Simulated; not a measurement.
# Rb2F6V2, a composed functional +U: a self-consistent calculation at fixed positions

Program: an electronic-structure code (development build), plane waves with its own PAW datasets. The cell matches entry 4344528 of the Crystallography Open Database, at 0.991 times its volume per atom.

## Input

Lengths are in Å, energies in eV and positions fractional. Keys for the starting density, mixing and convergence are left out.

```yaml
crystal:
  lattice:
    - [4.16940953, 4.16940953, 0.0]
    - [4.16940953, -4.16940953, 0.0]
    - [0.0, 0.0, 4.16940953]
  atoms:
    - { symbol: Rb, position: [0.0, 0.0, 0.0] }
    - { symbol: Rb, position: [0.5, 0.5, 0.0] }
    - { symbol: F, position: [0.0, 0.5, 0.0] }
    - { symbol: F, position: [0.5, 0.0, 0.0] }
    - { symbol: F, position: [0.25, 0.75, 0.5] }
    - { symbol: F, position: [0.75, 0.25, 0.5] }
    - { symbol: F, position: [0.25, 0.25, 0.5] }
    - { symbol: F, position: [0.75, 0.75, 0.5] }
    - { symbol: V, position: [0.0, 0.5, 0.5] }
    - { symbol: V, position: [0.5, 0.0, 0.5] }
  symmetry: { detect: false, time_reversal: true }
kpoints:
  mp_grid: { grid: [3, 3, 4], shift: [0.0, 0.0, 0.5] }
magnetization:
  spin_polarized: true
scf:
  occupations: { method: fermi_dirac, width: 0.043 }
  lower_state_search: "off"
hamiltonian:
  pseudopotentials: { kind: paw }
  xc:
    exchange: { pbe: { weight: 1.0, kappa: 0.793, mu: 0.1855 } }
    correlation: { lyp: 1.0 }
  hubbard:
    projectors: all-electron-ortho-atomic
    sites: [{ species: V, l: d, u_eff: 4.67 }]
basis:
  ecutwfc: 420
```

## Result

- Free energy: -17143.5984 eV per cell, -1714.3598 eV per atom (its zero depends on the PAW datasets)
- Energy extrapolated to zero smearing: -17143.5984 eV per cell
- Valence electrons: 86
- k-points at the start of the run: 18
- Spin: collinear
- Total spin moment of the cell: about 0.0 μB

Electrons near each atom are the smooth valence density's integral over a sphere (radii in Å: Rb 1.40, F 0.96, V 1.40). The spheres may overlap, only waves up to 11 Å⁻¹ are summed, and the values aren't ionic charges. The spin moments are the program's own, from other spheres that don't overlap.

| Atom | Electrons | Spin moment, μB |
|---|---|---|
| Rb 1 | 7.48 | 0.00 |
| Rb 2 | 7.48 | 0.00 |
| F 3 | 6.75 | -0.03 |
| F 4 | 6.75 | 0.03 |
| F 5 | 6.74 | 0.00 |
| F 6 | 6.74 | 0.00 |
| F 7 | 6.74 | 0.00 |
| F 8 | 6.74 | 0.00 |
| V 9 | 12.23 | -2.27 |
| V 10 | 12.23 | 2.27 |

Long-wave Fourier components of the smooth valence density, as its integral over the cell times exp(-iG·r), in electrons:

| h k l | d, Å | Re | Im |
|---|---|---|---|
| 0 0 1 | 4.169 | -20.8 | 0.00 |
| 1 1 0 | 4.169 | -20.8 | 0.00 |
| 1 -1 0 | 4.169 | -20.8 | 0.00 |
| 0 2 0 | 2.948 | 13.7 | 0.00 |
| 1 1 1 | 2.948 | 13.7 | 0.00 |
| 1 1 -1 | 2.948 | 13.7 | 0.00 |
| 1 -1 1 | 2.948 | 13.7 | 0.00 |
| 1 -1 -1 | 2.948 | 13.7 | 0.00 |
| 2 0 0 | 2.948 | 13.7 | 0.00 |
| 0 2 1 | 2.407 | 20.3 | 0.00 |
| 0 2 -1 | 2.407 | 20.3 | 0.00 |
| 2 0 1 | 2.407 | 20.3 | 0.00 |
| 2 0 -1 | 2.407 | 20.3 | 0.00 |
| 0 0 2 | 2.085 | 41.5 | 0.00 |

This state isn't known to be the ground state.
